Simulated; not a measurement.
# Se4I4As4, PBE: a self-consistent calculation at fixed positions

Program: an electronic-structure code (development build), plane waves with its own PAW datasets. The cell is a slab in vacuum. It was generated, and needn't be a real material.

## Input

Lengths are in Å, energies in eV and positions fractional. Keys for the starting density, mixing and convergence are left out.

```yaml
crystal:
  lattice:
    - [4.222474, 0.0, 0.0]
    - [0.113443, 8.885605, 0.0]
    - [0.0, 0.0, 18.32562]
  atoms:
    - { symbol: Se, position: [0.065403, 0.902158, 0.028557] }
    - { symbol: Se, position: [0.565829, 0.61705, 0.107611] }
    - { symbol: Se, position: [0.006321, 0.162883, 0.369896] }
    - { symbol: Se, position: [0.454493, 0.456773, 0.307663] }
    - { symbol: I, position: [0.498573, 0.790563, 0.433265] }
    - { symbol: I, position: [0.960871, 0.832632, 0.266154] }
    - { symbol: I, position: [0.534192, 0.361115, 0.517412] }
    - { symbol: I, position: [0.051324, 0.27919, 0.160306] }
    - { symbol: As, position: [0.136048, 0.650153, 0.015671] }
    - { symbol: As, position: [0.626369, 0.874276, 0.13504] }
    - { symbol: As, position: [0.89136, 0.424655, 0.399188] }
    - { symbol: As, position: [0.364755, 0.183616, 0.278289] }
kpoints:
  mp_grid: { grid: [4, 2, 1], shift: [0.5, 0.0, 0.0] }
magnetization:
  spin_polarized: false
scf:
  occupations: { method: fermi_dirac }
  lower_state_search: "off"
hamiltonian:
  pseudopotentials: { kind: paw }
  xc: pbe
basis:
  ecutwfc: 420
```

## Result

- Free energy: -71352.3363 eV per cell, -5946.0280 eV per atom (its zero depends on the PAW datasets)
- Energy extrapolated to zero smearing: -71352.2292 eV per cell
- Valence electrons: 192
- k-points at the start of the run: 4
- Spin: not polarised

Electrons near each atom are the smooth valence density's integral over a sphere (radii in Å: Se 1.40, I 1.40, As 1.40). The spheres may overlap, only waves up to 11 Å⁻¹ are summed, and the values aren't ionic charges.

| Atom | Electrons |
|---|---|
| Se 1 | 14.99 |
| Se 2 | 14.96 |
| Se 3 | 15.08 |
| Se 4 | 14.91 |
| I 5 | 14.96 |
| I 6 | 14.96 |
| I 7 | 15.03 |
| I 8 | 15.07 |
| As 9 | 13.91 |
| As 10 | 13.76 |
| As 11 | 13.81 |
| As 12 | 13.97 |

Long-wave Fourier components of the smooth valence density, as the integral over the cell of the density times exp(-iG·r), in electrons:

| h k l | d, Å | Re | Im |
|---|---|---|---|
| 0 0 1 | 18.326 | -3.35 | -111 |
| 0 0 2 | 9.163 | 12.1 | 3.84 |
| 0 1 0 | 8.886 | -11.9 | 5.42 |
| 0 1 1 | 7.995 | 9.50 | 40.0 |
| 0 1 -1 | 7.995 | 19.7 | 40.3 |
| 0 1 2 | 6.379 | 8.25 | 21.0 |
| 0 1 -2 | 6.379 | -31.6 | 28.8 |
| 0 0 3 | 6.109 | 13.7 | -32.1 |
| 0 1 3 | 5.034 | 26.5 | 13.7 |
| 0 1 -3 | 5.034 | -17.9 | 2.64 |
| 0 0 4 | 4.581 | -0.39 | -19.2 |
| 0 2 0 | 4.443 | -26.5 | 31.0 |
| 0 2 1 | 4.318 | 17.1 | -1.54 |
| 0 2 -1 | 4.318 | -8.78 | -36.7 |

This state isn't known to be the ground state.
